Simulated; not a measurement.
# Cu4F12, r2SCAN: a self-consistent calculation at fixed positions

Program: an electronic-structure code (development build), plane waves with its own PAW datasets. The cell is a known structure type with other elements put in, at an estimated volume. It was generated, and needn't be a real material.

## Input

Lengths are in Å, energies in eV and positions fractional. Keys for the starting density, mixing and convergence are left out.

```yaml
crystal:
  lattice:
    - [0.0, 0.0, 5.81409107]
    - [4.4967225, -4.4967225, 2.90704603]
    - [4.4967225, 4.4967225, -2.90704603]
  atoms:
    - { symbol: Cu, position: [0.875, 0.75, 0.25] }
    - { symbol: Cu, position: [0.375, 0.25, 0.25] }
    - { symbol: Cu, position: [0.375, 0.25, 0.75] }
    - { symbol: Cu, position: [0.375, 0.75, 0.75] }
    - { symbol: F, position: [0.375, 0.75, 0.25] }
    - { symbol: F, position: [0.875, 0.25, 0.25] }
    - { symbol: F, position: [0.875, 0.25, 0.75] }
    - { symbol: F, position: [0.875, 0.75, 0.75] }
    - { symbol: F, position: [0.423, 0.904, 0.25] }
    - { symbol: F, position: [0.077, 0.25, 0.404] }
    - { symbol: F, position: [0.077, 0.096, 0.75] }
    - { symbol: F, position: [0.923, 0.75, 0.596] }
    - { symbol: F, position: [0.327, 0.596, 0.25] }
    - { symbol: F, position: [0.673, 0.25, 0.096] }
    - { symbol: F, position: [0.673, 0.404, 0.75] }
    - { symbol: F, position: [0.827, 0.75, 0.904] }
kpoints:
  mp_grid: { grid: [4, 3, 3], shift: [0.5, 0.0, 0.0] }
magnetization:
  spin_polarized: false
scf:
  occupations: { method: fermi_dirac, width: 0.0275 }
  lower_state_search: "off"
hamiltonian:
  pseudopotentials: { kind: paw }
  xc: r2scan
basis:
  ecutwfc: 500
```

## Result

- Free energy: -36170.2722 eV per cell, -2260.6420 eV per atom (its zero depends on the PAW datasets)
- Energy extrapolated to zero smearing: -36170.2722 eV per cell
- Valence electrons: 160
- k-points at the start of the run: 18
- Spin: not polarised

Electrons near each atom are the smooth valence density's integral over a sphere (radii in Å: Cu 1.40, F 0.96). The spheres may overlap, only waves up to 11 Å⁻¹ are summed, and the values aren't ionic charges.

| Atom | Electrons |
|---|---|
| Cu 1 | 17.90 |
| Cu 2 | 17.90 |
| Cu 3 | 17.90 |
| Cu 4 | 17.90 |
| F 5 | 7.99 |
| F 6 | 7.99 |
| F 7 | 7.99 |
| F 8 | 7.99 |
| F 9 | 7.28 |
| F 10 | 7.28 |
| F 11 | 7.28 |
| F 12 | 7.28 |
| F 13 | 7.28 |
| F 14 | 7.28 |
| F 15 | 7.28 |
| F 16 | 7.28 |

Long-wave Fourier components of the smooth valence density, as its integral over the cell times exp(-iG·r), in electrons:

| h k l | d, Å | Re | Im |
|---|---|---|---|
| 1 1 -1 | 4.883 | -9.83 | -9.83 |
| 1 0 -1 | 4.883 | -9.83 | 9.83 |
| 1 1 0 | 4.883 | -9.83 | 9.83 |
| 1 0 0 | 4.883 | -9.83 | -9.83 |
| 0 1 1 | 4.497 | 0.03 | 0.00 |
| 0 1 -1 | 4.497 | 0.03 | 0.00 |
| 1 2 0 | 3.308 | -7.65 | -7.65 |
| 1 2 -1 | 3.308 | 17.8 | -17.8 |
| 1 0 -2 | 3.308 | 17.8 | 17.8 |
| 1 1 -2 | 3.308 | -7.65 | 7.65 |
| 1 -1 0 | 3.308 | 17.8 | -17.8 |
| 1 0 1 | 3.308 | -7.65 | 7.65 |
| 1 1 1 | 3.308 | 17.8 | 17.8 |
| 1 -1 -1 | 3.308 | -7.65 | -7.65 |

This state isn't known to be the ground state.
